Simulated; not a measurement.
# Pt4Nb2, PBE: a self-consistent calculation at fixed positions

Program: an electronic-structure code (development build), plane waves with its own PAW datasets. The cell is a slab in vacuum. It was generated, and needn't be a real material.

## Input

Lengths are in Å, energies in eV and positions fractional. Keys for the starting density, mixing and convergence are left out.

```yaml
crystal:
  lattice:
    - [2.770071, 0.0, 0.0]
    - [1.326709, 4.892989, 0.0]
    - [0.0, 0.0, 16.629494]
  atoms:
    - { symbol: Pt, position: [0.818585, 0.482269, 0.111414] }
    - { symbol: Pt, position: [0.980862, 0.132959, 0.338003] }
    - { symbol: Pt, position: [0.449179, 0.04557, 0.186472] }
    - { symbol: Pt, position: [0.727786, 0.703449, 0.427597] }
    - { symbol: Nb, position: [0.109505, 0.936184, 0.041173] }
    - { symbol: Nb, position: [0.282911, 0.590604, 0.258828] }
kpoints:
  mp_grid: { grid: [7, 4, 1], shift: [0.0, 0.5, 0.0] }
magnetization:
  spin_polarized: false
scf:
  occupations: { method: fermi_dirac }
  lower_state_search: "off"
hamiltonian:
  pseudopotentials: { kind: paw }
  xc: pbe
basis:
  ecutwfc: 420
```

## Result

- Free energy: -59195.0511 eV per cell, -9865.8418 eV per atom (its zero depends on the PAW datasets)
- Energy extrapolated to zero smearing: -59194.9258 eV per cell
- Valence electrons: 98
- k-points at the start of the run: 14
- Spin: not polarised

Electrons near each atom are the smooth valence density's integral over a sphere (radii in Å: Pt 1.40, Nb 1.40). The spheres may overlap, only waves up to 11 Å⁻¹ are summed, and the values aren't ionic charges.

| Atom | Electrons |
|---|---|
| Pt 1 | 16.98 |
| Pt 2 | 16.82 |
| Pt 3 | 17.05 |
| Pt 4 | 16.68 |
| Nb 5 | 11.21 |
| Nb 6 | 11.20 |

Long-wave Fourier components of the smooth valence density, as the integral over the cell of the density times exp(-iG·r), in electrons:

| h k l | d, Å | Re | Im |
|---|---|---|---|
| 0 0 1 | 16.630 | 6.73 | -66.4 |
| 0 0 2 | 8.315 | -7.53 | -4.88 |
| 0 0 3 | 5.543 | -0.72 | -21.2 |
| 0 1 0 | 4.893 | 5.78 | 6.48 |
| 0 1 1 | 4.694 | 0.33 | -10.4 |
| 0 1 -1 | 4.694 | 3.63 | -2.08 |
| 0 1 2 | 4.217 | -7.68 | 17.3 |
| 0 1 -2 | 4.217 | 0.91 | 9.18 |
| 0 0 4 | 4.157 | -11.5 | 1.52 |
| 0 1 3 | 3.668 | 17.5 | 1.20 |
| 0 1 -3 | 3.668 | -0.78 | -10.8 |
| 0 0 5 | 3.326 | 3.01 | -3.61 |
| 0 1 4 | 3.168 | -7.19 | 9.50 |
| 0 1 -4 | 3.168 | 15.3 | 7.77 |

This state isn't known to be the ground state.
